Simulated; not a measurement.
# Sr4Pd4Al2, r2SCAN with spin-orbit coupling: a self-consistent calculation at fixed positions

Program: an electronic-structure code (development build), plane waves with its own PAW datasets. The cell matches entry 1561386 of the Crystallography Open Database, at 1.034 times its volume per atom.

## Input

Lengths are in Å, energies in eV and positions fractional. Keys for the starting density, mixing and convergence are left out.

```yaml
crystal:
  lattice:
    - [-5.266492, 0.0, 3.056229]
    - [5.266492, 0.0, 3.056229]
    - [0.0, 7.879839, 3.056229]
  atoms:
    - { symbol: Sr, position: [0.30638, 0.6416, 0.09872] }
    - { symbol: Sr, position: [0.74032, 0.4051, 0.90128] }
    - { symbol: Sr, position: [0.3916, 0.55638, 0.59872] }
    - { symbol: Sr, position: [0.1551, 0.99032, 0.40128] }
    - { symbol: Pd, position: [0.74642, 0.069, 0.24458] }
    - { symbol: Pd, position: [0.31358, 0.991, 0.75542] }
    - { symbol: Pd, position: [0.819, 0.99642, 0.74458] }
    - { symbol: Pd, position: [0.741, 0.56358, 0.25542] }
    - { symbol: Al, position: [0.0, 0.0, 0.0] }
    - { symbol: Al, position: [0.75, 0.25, 0.5] }
kpoints:
  mp_grid: { grid: [4, 4, 3], shift: [0.5, 0.5, 0.5] }
magnetization:
  noncollinear: true
  spin_orbit: true
scf:
  occupations: { method: fermi_dirac }
hamiltonian:
  pseudopotentials: { kind: paw_fr }
  xc: r2scan
basis:
  ecutwfc: 500
```

## Result

- Free energy: -43204.3917 eV per cell, -4320.4392 eV per atom (its zero depends on the PAW datasets)
- Energy extrapolated to zero smearing: -43204.3114 eV per cell
- Valence electrons: 118
- k-points at the start of the run: 16
- Spin: spinor wavefunctions, with every site's spin moment under 0.01 μB

Electrons near each atom are the smooth valence density's integral over a sphere (radii in Å: Sr 1.40, Pd 1.40, Al 1.40). The spheres may overlap, only waves up to 11 Å⁻¹ are summed, and the values aren't ionic charges.

| Atom | Electrons |
|---|---|
| Sr 1 | 8.03 |
| Sr 2 | 8.03 |
| Sr 3 | 8.03 |
| Sr 4 | 8.03 |
| Pd 5 | 17.31 |
| Pd 6 | 17.31 |
| Pd 7 | 17.31 |
| Pd 8 | 17.31 |
| Al 9 | 2.11 |
| Al 10 | 2.11 |

Long-wave Fourier components of the smooth valence density, as its integral over the cell times exp(-iG·r), in electrons:

| h k l | d, Å | Re | Im |
|---|---|---|---|
| 0 1 0 | 5.012 | 22.3 | 3.47 |
| 0 1 1 | 5.012 | -3.47 | 22.3 |
| 1 0 0 | 5.012 | -3.47 | 22.3 |
| 1 0 1 | 5.012 | 22.3 | 3.47 |
| 1 -1 1 | 4.379 | -8.93 | 0.00 |
| 1 -1 -1 | 4.379 | -8.93 | 0.00 |
| 0 0 2 | 3.940 | -45.4 | 0.00 |
| 0 1 2 | 3.726 | -20.4 | 7.28 |
| 0 1 -1 | 3.726 | -7.28 | -20.4 |
| 1 0 2 | 3.726 | -7.28 | -20.4 |
| 1 0 -1 | 3.726 | -20.4 | 7.28 |
| 1 -1 2 | 3.155 | 18.9 | -0.01 |
| 1 -1 -2 | 3.155 | -18.9 | -0.01 |
| 1 -2 0 | 2.989 | -7.67 | 7.35 |

This state isn't known to be the ground state.
